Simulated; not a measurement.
# V2Na2F6, PBE: a self-consistent calculation at fixed positions

Program: an electronic-structure code (development build), plane waves with its own PAW datasets. The cell is a known structure type with other elements put in, at an estimated volume. It was generated, and needn't be a real material.

## Input

Lengths are in Å, energies in eV and positions fractional. Keys for the starting density, mixing and convergence are left out.

```yaml
crystal:
  lattice:
    - [3.10140168, 0.0, 0.0]
    - [1.55070034, -5.14617262, 0.0]
    - [0.0, 0.0, -7.56953278]
  atoms:
    - { symbol: V, position: [0.0, 0.0, 0.0] }
    - { symbol: V, position: [0.0, 0.0, 0.5] }
    - { symbol: Na, position: [0.254, 0.492, 0.75] }
    - { symbol: Na, position: [0.746, 0.508, 0.25] }
    - { symbol: F, position: [0.9276, 0.1448, 0.75] }
    - { symbol: F, position: [0.0724, 0.8552, 0.25] }
    - { symbol: F, position: [0.6273, 0.7454, 0.9424] }
    - { symbol: F, position: [0.3727, 0.2546, 0.4424] }
    - { symbol: F, position: [0.3727, 0.2546, 0.0576] }
    - { symbol: F, position: [0.6273, 0.7454, 0.5576] }
kpoints:
  mp_grid: { grid: [6, 4, 3], shift: [0.5, 0.0, 0.5] }
magnetization:
  spin_polarized: true
  magnetic_field: 395.1
scf:
  occupations: { method: fermi_dirac }
hamiltonian:
  pseudopotentials: { kind: paw }
  xc: pbe
basis:
  ecutwfc: 420
```

## Result

- Free energy: -13656.8547 eV per cell, -1365.6855 eV per atom (its zero depends on the PAW datasets)
- Energy extrapolated to zero smearing: -13656.8532 eV per cell
- Valence electrons: 86
- k-points at the start of the run: 24
- Spin: collinear
- Total spin moment of the cell: about 6.0 μB

Electrons near each atom are the smooth valence density's integral over a sphere (radii in Å: V 1.40, Na 1.40, F 0.96). The spheres may overlap, only waves up to 11 Å⁻¹ are summed, and the values aren't ionic charges. The spin moments are the program's own, from other spheres that don't overlap.

| Atom | Electrons | Spin moment, μB |
|---|---|---|
| V 1 | 12.44 | 2.18 |
| V 2 | 12.44 | 2.18 |
| Na 3 | 8.28 | 0.00 |
| Na 4 | 8.28 | 0.00 |
| F 5 | 6.76 | 0.03 |
| F 6 | 6.76 | 0.03 |
| F 7 | 6.73 | 0.03 |
| F 8 | 6.73 | 0.03 |
| F 9 | 6.73 | 0.03 |
| F 10 | 6.73 | 0.03 |

Long-wave Fourier components of the smooth valence density, as its integral over the cell times exp(-iG·r), in electrons:

| h k l | d, Å | Re | Im |
|---|---|---|---|
| 0 1 0 | 5.146 | 13.3 | 0.00 |
| 0 1 1 | 4.256 | 1.79 | 0.00 |
| 0 1 -1 | 4.256 | -1.79 | 0.00 |
| 0 0 2 | 3.785 | 10.8 | 0.00 |
| 0 1 2 | 3.049 | 23.0 | 0.00 |
| 0 1 -2 | 3.049 | 23.0 | 0.00 |
| 1 0 0 | 2.970 | 10.9 | 0.00 |
| 1 1 0 | 2.970 | 10.9 | 0.00 |
| 1 0 1 | 2.764 | 2.90 | 0.00 |
| 1 0 -1 | 2.764 | -2.90 | 0.00 |
| 1 1 1 | 2.764 | -2.90 | 0.00 |
| 1 1 -1 | 2.764 | 2.90 | 0.00 |
| 0 2 0 | 2.573 | 4.90 | 0.00 |
| 0 2 1 | 2.436 | 8.47 | 0.00 |

This state isn't known to be the ground state.
